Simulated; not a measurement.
# PtLa2Si4Al6, a composed functional: a self-consistent calculation at fixed positions

Program: an electronic-structure code (development build), plane waves with its own PAW datasets. The cell is a known structure type with other elements put in, at an estimated volume. It was generated, and needn't be a real material.

## Input

Lengths are in Å, energies in eV and positions fractional. Keys for the starting density, mixing and convergence are left out.

```yaml
crystal:
  lattice:
    - [2.113646, 3.66094, 0.0]
    - [-2.113646, 3.66094, 0.0]
    - [0.0, -2.440627, 17.193967]
  atoms:
    - { symbol: Pt, position: [0.0, 0.0, 0.0] }
    - { symbol: La, position: [0.43376, 0.43386, 0.30138] }
    - { symbol: La, position: [0.56624, 0.56614, 0.69862] }
    - { symbol: Si, position: [0.13494, 0.13494, 0.40482] }
    - { symbol: Si, position: [0.86506, 0.86506, 0.59518] }
    - { symbol: Si, position: [0.73418, 0.73408, 0.20244] }
    - { symbol: Si, position: [0.26582, 0.26592, 0.79756] }
    - { symbol: Al, position: [0.81488, 0.81478, 0.44454] }
    - { symbol: Al, position: [0.18512, 0.18522, 0.55546] }
    - { symbol: Al, position: [0.68186, 0.68176, 0.04548] }
    - { symbol: Al, position: [0.31814, 0.31824, 0.95452] }
    - { symbol: Al, position: [0.0499, 0.0499, 0.1497] }
    - { symbol: Al, position: [0.9501, 0.9501, 0.8503] }
kpoints:
  mp_grid: { grid: [5, 5, 1], shift: [0.5, 0.5, 0.5] }
magnetization:
  spin_polarized: false
scf:
  occupations: { method: fermi_dirac }
  lower_state_search: "off"
hamiltonian:
  pseudopotentials: { kind: paw }
  xc: { exchange: rpw86, correlation: pbe }
basis:
  ecutwfc: 420
```

## Result

- Free energy: -31101.9478 eV per cell, -2392.4575 eV per atom (its zero depends on the PAW datasets)
- Energy extrapolated to zero smearing: -31101.8834 eV per cell
- Valence electrons: 74
- k-points at the start of the run: 13
- Spin: not polarised

Electrons near each atom are the smooth valence density's integral over a sphere (radii in Å: Pt 1.40, La 1.40, Si 1.40, Al 1.40). The spheres may overlap, only waves up to 11 Å⁻¹ are summed, and the values aren't ionic charges.

| Atom | Electrons |
|---|---|
| Pt 1 | 17.29 |
| La 2 | 8.30 |
| La 3 | 8.30 |
| Si 4 | 3.53 |
| Si 5 | 3.53 |
| Si 6 | 3.47 |
| Si 7 | 3.47 |
| Al 8 | 2.15 |
| Al 9 | 2.15 |
| Al 10 | 2.25 |
| Al 11 | 2.25 |
| Al 12 | 2.11 |
| Al 13 | 2.11 |

Long-wave Fourier components of the smooth valence density, as its integral over the cell times exp(-iG·r), in electrons:

| h k l | d, Å | Re | Im |
|---|---|---|---|
| 0 0 1 | 17.194 | 10.4 | 0.00 |
| 0 0 2 | 8.597 | 4.90 | 0.00 |
| 0 0 3 | 5.731 | 22.6 | 0.00 |
| 0 0 4 | 4.298 | 15.4 | 0.00 |
| 0 1 0 | 3.652 | 6.76 | 0.00 |
| 1 0 0 | 3.652 | 6.77 | 0.00 |
| 1 1 -1 | 3.652 | 6.78 | 0.00 |
| 0 1 -1 | 3.625 | 14.8 | 0.00 |
| 1 0 -1 | 3.625 | 14.8 | 0.00 |
| 1 1 0 | 3.625 | 14.8 | 0.00 |
| 0 1 1 | 3.522 | 11.5 | 0.00 |
| 1 0 1 | 3.522 | 11.5 | 0.00 |
| 1 1 -2 | 3.522 | 11.5 | 0.00 |
| 0 1 -2 | 3.450 | 14.1 | 0.00 |

This state isn't known to be the ground state.
